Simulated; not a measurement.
# Li2AuTlSc2Ag4Ga2, a composed functional: a self-consistent calculation at fixed positions

Program: an electronic-structure code (development build), plane waves with its own PAW datasets. The cell is a stack of two films. It was generated, and needn't be a real material.

## Input

Lengths are in Å, energies in eV and positions fractional. Keys for the starting density, mixing and convergence are left out.

```yaml
crystal:
  lattice:
    - [4.745459, 0.092372, -0.005686]
    - [2.292733, -3.943236, 0.010004]
    - [-0.014649, -0.038221, 12.001013]
  atoms:
    - { symbol: Li, position: [0.90556, 0.575511, 0.267333] }
    - { symbol: Au, position: [0.210344, 0.930197, 0.121117] }
    - { symbol: Li, position: [0.90892, 0.564661, 0.038305] }
    - { symbol: Tl, position: [0.57199, 0.242747, 0.190337] }
    - { symbol: Sc, position: [0.302513, 0.495872, 0.553845] }
    - { symbol: Sc, position: [0.664947, 0.795428, 0.874367] }
    - { symbol: Ag, position: [0.972275, 0.156019, 0.485529] }
    - { symbol: Ag, position: [0.342021, 0.443799, 0.795794] }
    - { symbol: Ag, position: [0.653318, 0.796559, 0.639577] }
    - { symbol: Ag, position: [0.981653, 0.130925, 0.955264] }
    - { symbol: Ga, position: [0.65307, 0.836549, 0.403241] }
    - { symbol: Ga, position: [0.976042, 0.164057, 0.709294] }
kpoints:
  mp_grid: { grid: [4, 5, 2], shift: [0.0, 0.0, 0.0] }
magnetization:
  spin_polarized: false
scf:
  occupations: { method: fermi_dirac }
  lower_state_search: "off"
hamiltonian:
  pseudopotentials: { kind: paw }
  xc: { exchange: r2scan, correlation: pbesol }
basis:
  ecutwfc: 500
```

## Result

- Free energy: -67388.2937 eV per cell, -5615.6911 eV per atom (its zero depends on the PAW datasets)
- Energy extrapolated to zero smearing: -67388.2047 eV per cell
- Valence electrons: 162
- k-points at the start of the run: 22
- Spin: not polarised

Electrons near each atom are the smooth valence density's integral over a sphere (radii in Å: Li 1.40, Au 1.40, Tl 1.40, Sc 1.40, Ag 1.40, Ga 1.40). The spheres may overlap, only waves up to 11 Å⁻¹ are summed, and the values aren't ionic charges.

| Atom | Electrons |
|---|---|
| Li 1 | 3.02 |
| Au 2 | 18.13 |
| Li 3 | 3.36 |
| Tl 4 | 11.35 |
| Sc 5 | 9.45 |
| Sc 6 | 9.51 |
| Ag 7 | 18.18 |
| Ag 8 | 18.15 |
| Ag 9 | 18.21 |
| Ag 10 | 18.55 |
| Ga 11 | 11.98 |
| Ga 12 | 11.99 |

Long-wave Fourier components of the smooth valence density, as its integral over the cell times exp(-iG·r), in electrons:

| h k l | d, Å | Re | Im |
|---|---|---|---|
| 0 0 1 | 12.001 | -2.97 | 23.5 |
| 0 0 2 | 6.000 | 7.36 | -11.3 |
| 1 0 0 | 4.149 | 9.97 | 5.90 |
| 1 1 0 | 4.007 | 10.3 | -17.4 |
| 0 0 3 | 4.000 | -17.6 | -7.34 |
| 0 1 0 | 3.987 | 23.4 | -8.01 |
| 1 0 -1 | 3.928 | 6.81 | -16.8 |
| 1 0 1 | 3.915 | 4.65 | -14.8 |
| 1 1 1 | 3.802 | 13.1 | -6.75 |
| 1 1 -1 | 3.800 | 18.6 | 2.05 |
| 0 1 1 | 3.791 | 6.92 | -20.1 |
| 0 1 -1 | 3.776 | 3.49 | 7.05 |
| 1 0 -2 | 3.421 | 36.7 | 1.76 |
| 1 0 2 | 3.404 | 15.0 | 6.86 |

This state isn't known to be the ground state.
